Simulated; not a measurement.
# Si2Pt2MnGa, PBE: a self-consistent calculation at fixed positions

Program: an electronic-structure code (development build), plane waves with its own PAW datasets. The cell is a crystal's, with a point defect. It was generated, and needn't be a real material.

## Input

Lengths are in Å, energies in eV and positions fractional. Keys for the starting density, mixing and convergence are left out.

```yaml
crystal:
  lattice:
    - [-0.056224, 4.378708, 0.081867]
    - [4.088805, -0.056224, -0.080926]
    - [2.109334, 2.067118, -4.851789]
  atoms:
    - { symbol: Si, position: [0.3341, 0.296186, 0.281954] }
    - { symbol: Si, position: [0.652001, 0.609127, 0.755503] }
    - { symbol: Pt, position: [0.731756, 0.261295, 0.479088] }
    - { symbol: Pt, position: [0.264288, 0.796931, 0.506924] }
    - { symbol: Mn, position: [0.01263, 0.009038, 0.008081], spin: 4.5 }
    - { symbol: Ga, position: [0.0047, 0.473531, 0.085266] }
kpoints:
  mp_grid: { grid: [5, 5, 4], shift: [0.5, 0.0, 0.0] }
magnetization:
  spin_polarized: true
scf:
  occupations: { method: fermi_dirac, width: 0.0105 }
hamiltonian:
  pseudopotentials: { kind: paw }
  xc: pbe
basis:
  ecutwfc: 420
```

## Result

- Free energy: -33991.8634 eV per cell, -5665.3106 eV per atom (its zero depends on the PAW datasets)
- Energy extrapolated to zero smearing: -33991.8630 eV per cell
- Valence electrons: 72
- k-points at the start of the run: 51
- Spin: collinear
- Total spin moment of the cell: about 3.1 μB

Electrons near each atom are the smooth valence density's integral over a sphere (radii in Å: Si 1.40, Pt 1.40, Mn 1.40, Ga 1.40). The spheres may overlap, only waves up to 11 Å⁻¹ are summed, and the values aren't ionic charges. The spin moments are the program's own, from other spheres that don't overlap.

| Atom | Electrons | Spin moment, μB |
|---|---|---|
| Si 1 | 5.35 | 0.00 |
| Si 2 | 3.66 | -0.02 |
| Pt 3 | 17.79 | -0.02 |
| Pt 4 | 17.54 | -0.01 |
| Mn 5 | 14.70 | 2.83 |
| Ga 6 | 14.35 | -0.02 |

Long-wave Fourier components of the smooth valence density, as its integral over the cell times exp(-iG·r), in electrons:

| h k l | d, Å | Re | Im |
|---|---|---|---|
| 0 0 1 | 4.847 | -7.21 | -7.63 |
| 1 0 0 | 4.045 | 17.6 | -1.43 |
| 1 0 1 | 3.933 | 22.5 | -6.59 |
| 0 1 1 | 3.817 | -5.80 | 2.63 |
| 0 1 0 | 3.714 | 2.70 | -3.43 |
| 1 -1 0 | 3.025 | -17.9 | -3.37 |
| 1 1 1 | 2.949 | -16.6 | 4.72 |
| 1 0 -1 | 2.647 | 18.5 | 4.02 |
| 1 -1 -1 | 2.631 | 20.1 | 0.43 |
| 0 1 2 | 2.583 | 10.3 | 4.68 |
| 1 0 2 | 2.554 | 8.71 | -9.78 |
| 1 1 2 | 2.522 | 21.1 | 3.01 |
| 1 1 0 | 2.517 | 17.9 | -5.66 |
| 1 -1 1 | 2.506 | 20.3 | 9.17 |

This state isn't known to be the ground state.
